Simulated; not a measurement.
# Si6Ir8Zn2, a composed functional: a self-consistent calculation at fixed positions

Program: an electronic-structure code (development build), plane waves with its own PAW datasets. The cell is a known structure type with other elements put in, at an estimated volume. It was generated, and needn't be a real material.

## Input

Lengths are in Å, energies in eV and positions fractional. Keys for the starting density, mixing and convergence are left out.

```yaml
crystal:
  lattice:
    - [3.049484, 0.0, 0.0]
    - [0.0, 25.243907, 0.0]
    - [0.0, 0.0, 3.07105]
  atoms:
    - { symbol: Si, position: [0.0, 0.1224, 0.0] }
    - { symbol: Si, position: [0.0, 0.8776, 0.0] }
    - { symbol: Ir, position: [0.0, 0.30476, 0.0] }
    - { symbol: Ir, position: [0.0, 0.69524, 0.0] }
    - { symbol: Si, position: [0.0, 0.235, 0.5] }
    - { symbol: Si, position: [0.0, 0.765, 0.5] }
    - { symbol: Ir, position: [0.5, 0.80476, 0.0] }
    - { symbol: Ir, position: [0.5, 0.19524, 0.0] }
    - { symbol: Ir, position: [0.5, 0.91598, 0.5] }
    - { symbol: Ir, position: [0.5, 0.08402, 0.5] }
    - { symbol: Zn, position: [0.5, 0.5, 0.0] }
    - { symbol: Ir, position: [0.0, 0.41598, 0.5] }
    - { symbol: Ir, position: [0.0, 0.58402, 0.5] }
    - { symbol: Si, position: [0.5, 0.6224, 0.0] }
    - { symbol: Si, position: [0.5, 0.3776, 0.0] }
    - { symbol: Zn, position: [0.0, 0.0, 0.0] }
kpoints:
  mp_grid: { grid: [6, 1, 6], shift: [0.5, 0.5, 0.0] }
magnetization:
  spin_polarized: false
scf:
  occupations: { method: fermi_dirac }
  lower_state_search: "off"
hamiltonian:
  pseudopotentials: { kind: paw }
  xc: { exchange: r2scan, correlation: pbe }
basis:
  ecutwfc: 500
```

## Result

- Free energy: -106061.9355 eV per cell, -6628.8710 eV per atom (its zero depends on the PAW datasets)
- Energy extrapolated to zero smearing: -106061.8208 eV per cell
- Valence electrons: 184
- k-points at the start of the run: 12
- Spin: not polarised

Electrons near each atom are the smooth valence density's integral over a sphere (radii in Å: Si 1.40, Ir 1.40, Zn 1.40). The spheres may overlap, only waves up to 11 Å⁻¹ are summed, and the values aren't ionic charges.

| Atom | Electrons |
|---|---|
| Si 1 | 4.39 |
| Si 2 | 4.39 |
| Ir 3 | 16.22 |
| Ir 4 | 16.22 |
| Si 5 | 4.41 |
| Si 6 | 4.41 |
| Ir 7 | 16.53 |
| Ir 8 | 16.53 |
| Ir 9 | 16.28 |
| Ir 10 | 16.28 |
| Zn 11 | 10.95 |
| Ir 12 | 16.26 |
| Ir 13 | 16.26 |
| Si 14 | 4.37 |
| Si 15 | 4.37 |
| Zn 16 | 10.95 |

Long-wave Fourier components of the smooth valence density, as its integral over the cell times exp(-iG·r), in electrons:

| h k l | d, Å | Re | Im |
|---|---|---|---|
| 0 1 0 | 25.244 | 0.73 | 0.00 |
| 0 2 0 | 12.622 | -1.87 | 0.00 |
| 0 3 0 | 8.415 | -1.81 | 0.00 |
| 0 4 0 | 6.311 | -3.85 | 0.00 |
| 0 5 0 | 5.049 | 2.17 | 0.00 |
| 0 6 0 | 4.207 | -11.7 | 0.00 |
| 0 7 0 | 3.606 | -1.93 | 0.00 |
| 0 8 0 | 3.155 | -34.3 | 0.00 |
| 0 0 1 | 3.071 | 19.2 | 0.00 |
| 1 0 0 | 3.050 | 2.08 | 0.00 |
| 0 1 1 | 3.049 | -0.18 | 0.00 |
| 0 1 -1 | 3.049 | -0.18 | 0.00 |
| 1 1 0 | 3.027 | -28.4 | 0.00 |
| 1 -1 0 | 3.027 | -28.4 | 0.00 |

This state isn't known to be the ground state.
